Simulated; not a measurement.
# Ni2I4, PBE: a self-consistent calculation at fixed positions

Program: an electronic-structure code (development build), plane waves with its own PAW datasets. The cell is strained, with displaced atoms. It was generated, and needn't be a real material.

## Input

Lengths are in Å, energies in eV and positions fractional. Keys for the starting density, mixing and convergence are left out.

```yaml
crystal:
  lattice:
    - [5.958803, 3.454128, 0.018396]
    - [-1.982746, 3.448029, -0.005545]
    - [-1.964398, 1.149181, 6.677785]
  atoms:
    - { symbol: Ni, position: [0.057057, 0.996055, 0.012304] }
    - { symbol: Ni, position: [0.499384, 0.494211, 0.032154] }
    - { symbol: I, position: [0.152855, 0.613046, 0.72317] }
    - { symbol: I, position: [0.657882, 0.066465, 0.772427] }
    - { symbol: I, position: [0.366423, 0.854334, 0.279479] }
    - { symbol: I, position: [0.852059, 0.404804, 0.241455] }
kpoints:
  mp_grid: { grid: [3, 5, 3], shift: [0.5, 0.0, 0.0] }
magnetization:
  spin_polarized: false
scf:
  occupations: { method: fermi_dirac }
  lower_state_search: "off"
hamiltonian:
  pseudopotentials: { kind: paw }
  xc: pbe
basis:
  ecutwfc: 420
```

## Result

- Free energy: -41730.3740 eV per cell, -6955.0623 eV per atom (its zero depends on the PAW datasets)
- Energy extrapolated to zero smearing: -41730.2122 eV per cell
- Valence electrons: 104
- k-points at the start of the run: 23
- Spin: not polarised

Electrons near each atom are the smooth valence density's integral over a sphere (radii in Å: Ni 1.38, I 1.40). The spheres may overlap, only waves up to 11 Å⁻¹ are summed, and the values aren't ionic charges.

| Atom | Electrons |
|---|---|
| Ni 1 | 17.12 |
| Ni 2 | 17.16 |
| I 3 | 14.99 |
| I 4 | 14.99 |
| I 5 | 15.05 |
| I 6 | 15.04 |

Long-wave Fourier components of the smooth valence density, as its integral over the cell times exp(-iG·r), in electrons:

| h k l | d, Å | Re | Im |
|---|---|---|---|
| 1 0 0 | 6.794 | -1.72 | -4.80 |
| 0 0 1 | 6.684 | 30.9 | -4.71 |
| 1 0 -1 | 5.211 | -1.23 | -2.85 |
| 1 0 1 | 4.416 | -0.75 | 3.19 |
| 0 1 0 | 3.815 | -0.72 | 5.55 |
| 0 1 1 | 3.809 | 1.08 | 2.18 |
| 1 1 0 | 3.400 | 28.7 | -4.10 |
| 2 0 0 | 3.397 | 12.4 | -8.21 |
| 1 -1 -1 | 3.387 | 41.1 | -3.38 |
| 0 0 2 | 3.342 | -15.0 | -5.62 |
| 1 1 1 | 3.262 | -16.4 | -9.02 |
| 1 -1 0 | 3.258 | -13.3 | 0.09 |
| 2 0 -1 | 3.252 | -15.5 | -2.88 |
| 1 0 -2 | 3.215 | 2.61 | -2.87 |

This state isn't known to be the ground state.
